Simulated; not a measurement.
# BeEu4Sb2, r2SCAN: a self-consistent calculation at fixed positions

Program: an electronic-structure code (development build), plane waves with its own PAW datasets. The cell is a known structure type with other elements put in, at an estimated volume. It was generated, and needn't be a real material.

## Input

Lengths are in Å, energies in eV and positions fractional. Keys for the starting density, mixing and convergence are left out.

```yaml
crystal:
  lattice:
    - [2.82015793, 4.88465541, 0.0]
    - [-2.82015793, 4.88465541, 0.0]
    - [0.0, -3.25643395, 8.53886095]
  atoms:
    - { symbol: Be, position: [0.0, 0.0, 0.0] }
    - { symbol: Eu, position: [0.37615, 0.37615, 0.12845], spin: 2.0 }
    - { symbol: Eu, position: [0.62385, 0.62385, 0.87155], spin: 2.0 }
    - { symbol: Sb, position: [0.07985, 0.07985, 0.23955] }
    - { symbol: Sb, position: [0.92015, 0.92015, 0.76045] }
    - { symbol: Eu, position: [0.20833, 0.20833, 0.62499], spin: 2.0 }
    - { symbol: Eu, position: [0.79167, 0.79167, 0.37501], spin: 2.0 }
kpoints:
  mp_grid: { grid: [4, 4, 2], shift: [0.0, 0.0, 0.5] }
magnetization:
  spin_polarized: true
scf:
  occupations: { method: fermi_dirac }
  lower_state_search: "off"
hamiltonian:
  pseudopotentials: { kind: paw }
  xc: r2scan
basis:
  ecutwfc: 500
```

## Result

- Free energy: -48215.3550 eV per cell, -6887.9079 eV per atom (its zero depends on the PAW datasets)
- Valence electrons: 100
- Spin: collinear
- Total spin moment of the cell: about 30.4 μB

Electrons near each atom are the smooth valence density's integral over a sphere (radii in Å: Be 1.31, Eu 1.40, Sb 1.40). The spheres may overlap, only waves up to 11 Å⁻¹ are summed, and the values aren't ionic charges. The spin moments are the program's own, from other spheres that don't overlap.

| Atom | Electrons | Spin moment, μB |
|---|---|---|
| Be 1 | 2.45 | 0.04 |
| Eu 2 | 14.80 | 7.12 |
| Eu 3 | 14.80 | 7.12 |
| Sb 4 | 13.36 | -0.01 |
| Sb 5 | 13.36 | -0.01 |
| Eu 6 | 14.80 | 7.04 |
| Eu 7 | 14.80 | 7.04 |

Long-wave Fourier components of the smooth valence density, as its integral over the cell times exp(-iG·r), in electrons:

| h k l | d, Å | Re | Im |
|---|---|---|---|
| 0 0 1 | 8.539 | 3.07 | 0.00 |
| 1 0 0 | 4.798 | 10.3 | 0.00 |
| 1 1 -1 | 4.798 | 10.3 | 0.00 |
| 0 1 0 | 4.798 | 10.3 | 0.00 |
| 1 0 -1 | 4.564 | -7.95 | 0.00 |
| 1 1 0 | 4.564 | -7.94 | 0.00 |
| 0 1 -1 | 4.564 | -7.95 | 0.00 |
| 0 0 2 | 4.269 | -22.3 | 0.00 |
| 1 0 1 | 3.884 | -19.8 | 0.00 |
| 0 1 1 | 3.884 | -19.8 | 0.00 |
| 1 1 -2 | 3.884 | -19.8 | 0.00 |
| 1 0 -2 | 3.535 | 21.9 | 0.00 |
| 0 1 -2 | 3.535 | 21.9 | 0.00 |
| 1 1 1 | 3.535 | 21.9 | 0.00 |

This state isn't known to be the ground state.
